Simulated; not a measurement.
# ZrCs2Br6, PBE: a self-consistent calculation at fixed positions

Program: an electronic-structure code (development build), plane waves with its own PAW datasets. The cell is a known structure type with other elements put in, then strained and with its atoms displaced. It was generated, and needn't be a real material.

## Input

Lengths are in Å, energies in eV and positions fractional. Keys for the starting density, mixing and convergence are left out.

```yaml
crystal:
  lattice:
    - [-0.004044, 5.437292, 5.407091]
    - [5.435786, 0.000314, 5.402733]
    - [5.4497, 5.446848, -0.0136]
  atoms:
    - { symbol: Zr, position: [0.983411, 0.997855, 0.001316] }
    - { symbol: Cs, position: [0.21989, 0.253419, 0.277712] }
    - { symbol: Cs, position: [0.735719, 0.724484, 0.776607] }
    - { symbol: Br, position: [0.765767, 0.260234, 0.213746] }
    - { symbol: Br, position: [0.284426, 0.761494, 0.195476] }
    - { symbol: Br, position: [0.230336, 0.748673, 0.758965] }
    - { symbol: Br, position: [0.747193, 0.232226, 0.774596] }
    - { symbol: Br, position: [0.247764, 0.21843, 0.763849] }
    - { symbol: Br, position: [0.758425, 0.776507, 0.249226] }
kpoints:
  mp_grid: { grid: [3, 3, 3], shift: [0.0, 0.0, 0.5] }
magnetization:
  spin_polarized: false
scf:
  occupations: { method: fermi_dirac }
  lower_state_search: "off"
hamiltonian:
  pseudopotentials: { kind: paw }
  xc: pbe
basis:
  ecutwfc: 420
```

## Result

- Free energy: -32239.1007 eV per cell, -3582.1223 eV per atom (its zero depends on the PAW datasets)
- Energy extrapolated to zero smearing: -32239.1007 eV per cell
- Valence electrons: 72
- k-points at the start of the run: 14
- Spin: not polarised

Electrons near each atom are the smooth valence density's integral over a sphere (radii in Å: Zr 1.40, Cs 1.40, Br 1.40). The spheres may overlap, only waves up to 11 Å⁻¹ are summed, and the values aren't ionic charges.

| Atom | Electrons |
|---|---|
| Zr 1 | 10.04 |
| Cs 2 | 6.68 |
| Cs 3 | 6.69 |
| Br 4 | 6.14 |
| Br 5 | 6.11 |
| Br 6 | 6.11 |
| Br 7 | 6.15 |
| Br 8 | 6.13 |
| Br 9 | 6.19 |

Long-wave Fourier components of the smooth valence density, as the integral over the cell of the density times exp(-iG·r), in electrons:

| h k l | d, Å | Re | Im |
|---|---|---|---|
| 0 0 1 | 6.287 | 14.7 | 0.38 |
| 1 0 0 | 6.273 | 10.7 | 1.08 |
| 1 1 1 | 6.266 | 12.6 | 0.86 |
| 0 1 0 | 6.266 | 11.3 | 0.12 |
| 0 1 1 | 5.445 | 7.57 | 1.63 |
| 1 0 1 | 5.442 | 7.69 | 1.75 |
| 1 1 0 | 5.412 | 7.82 | -2.44 |
| 1 1 2 | 3.853 | 8.35 | -3.24 |
| 1 -1 0 | 3.845 | 7.78 | 1.68 |
| 1 0 -1 | 3.845 | 7.14 | 2.49 |
| 0 1 -1 | 3.841 | 8.26 | 1.47 |
| 2 1 1 | 3.834 | 7.78 | 5.06 |
| 1 2 1 | 3.832 | 8.28 | 2.01 |
| 0 1 2 | 3.286 | 7.38 | 0.11 |

This state isn't known to be the ground state.
